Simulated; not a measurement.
# O8Fe2W2, PBE +U: a self-consistent calculation at fixed positions

Program: an electronic-structure code (development build), plane waves with its own PAW datasets. The cell is a known structure type with other elements put in, at an estimated volume. It was generated, and needn't be a real material.

## Input

Lengths are in Å, energies in eV and positions fractional. Keys for the starting density, mixing and convergence are left out.

```yaml
crystal:
  lattice:
    - [4.81984479, 0.0, 0.0]
    - [0.0, 5.75981438, 0.0]
    - [0.07632784, 0.0, 4.96924994]
  atoms:
    - { symbol: O, position: [0.2528, 0.3776, 0.108] }
    - { symbol: O, position: [0.7472, 0.3776, 0.392] }
    - { symbol: O, position: [0.7472, 0.6224, 0.892] }
    - { symbol: O, position: [0.2528, 0.6224, 0.608] }
    - { symbol: O, position: [0.21, 0.0987, 0.5568] }
    - { symbol: O, position: [0.79, 0.0987, 0.9432] }
    - { symbol: O, position: [0.79, 0.9013, 0.4432] }
    - { symbol: O, position: [0.21, 0.9013, 0.0568] }
    - { symbol: Fe, position: [0.5, 0.6804, 0.25], spin: 4.0 }
    - { symbol: Fe, position: [0.5, 0.3196, 0.75], spin: -4.0 }
    - { symbol: W, position: [0.0, 0.1815, 0.25], spin: 1.0 }
    - { symbol: W, position: [0.0, 0.8185, 0.75], spin: -1.0 }
kpoints:
  mp_grid: { grid: [4, 3, 4], shift: [0.5, 0.0, 0.5] }
magnetization:
  spin_polarized: true
scf:
  occupations: { method: fermi_dirac }
hamiltonian:
  pseudopotentials: { kind: paw }
  xc: pbe
  hubbard:
    projectors: all-electron-ortho-atomic
    sites:
      - { species: Fe, l: d, u: 3.45, j: 0.7 }
      - { species: W, l: d, u: 2.81, j: 0.73 }
basis:
  ecutwfc: 420
```

## Result

- Free energy: -34265.2584 eV per cell, -2855.4382 eV per atom (its zero depends on the PAW datasets)
- Energy extrapolated to zero smearing: -34265.2583 eV per cell
- Valence electrons: 108
- k-points at the start of the run: 24 (the crystal's symmetry wasn't imposed)
- Spin: collinear
- Total spin moment of the cell: about 0.0 μB

Electrons near each atom are the smooth valence density's integral over a sphere (radii in Å: O 0.95, Fe 1.40, W 1.40). The spheres may overlap, only waves up to 11 Å⁻¹ are summed, and the values aren't ionic charges. The spin moments are the program's own, from other spheres that don't overlap.

| Atom | Electrons | Spin moment, μB |
|---|---|---|
| O 1 | 5.78 | 0.00 |
| O 2 | 5.79 | 0.01 |
| O 3 | 5.79 | -0.01 |
| O 4 | 5.78 | 0.00 |
| O 5 | 5.80 | -0.03 |
| O 6 | 5.79 | -0.01 |
| O 7 | 5.79 | 0.01 |
| O 8 | 5.80 | 0.03 |
| Fe 9 | 15.16 | 3.43 |
| Fe 10 | 15.16 | -3.43 |
| W 11 | 13.61 | -0.01 |
| W 12 | 13.61 | 0.01 |

Long-wave Fourier components of the smooth valence density, as the integral over the cell of the density times exp(-iG·r), in electrons:

| h k l | d, Å | Re | Im |
|---|---|---|---|
| 0 1 0 | 5.760 | -0.54 | 0.00 |
| 1 0 0 | 4.819 | -1.62 | 0.01 |
| 0 1 1 | 3.763 | 2.07 | -0.01 |
| 0 1 -1 | 3.763 | -2.07 | -0.01 |
| 1 1 0 | 3.696 | 21.9 | 0.08 |
| 1 -1 0 | 3.696 | 21.9 | 0.08 |
| 1 1 1 | 2.983 | -32.3 | 0.05 |
| 1 -1 1 | 2.983 | 32.3 | -0.05 |
| 1 1 -1 | 2.949 | 31.6 | -0.03 |
| 1 -1 -1 | 2.949 | -31.6 | 0.03 |
| 0 2 0 | 2.880 | -16.9 | 0.00 |
| 0 2 1 | 2.492 | -9.19 | -0.03 |
| 0 2 -1 | 2.492 | 9.19 | -0.03 |
| 0 0 2 | 2.485 | -16.3 | -0.02 |

This state isn't known to be the ground state.
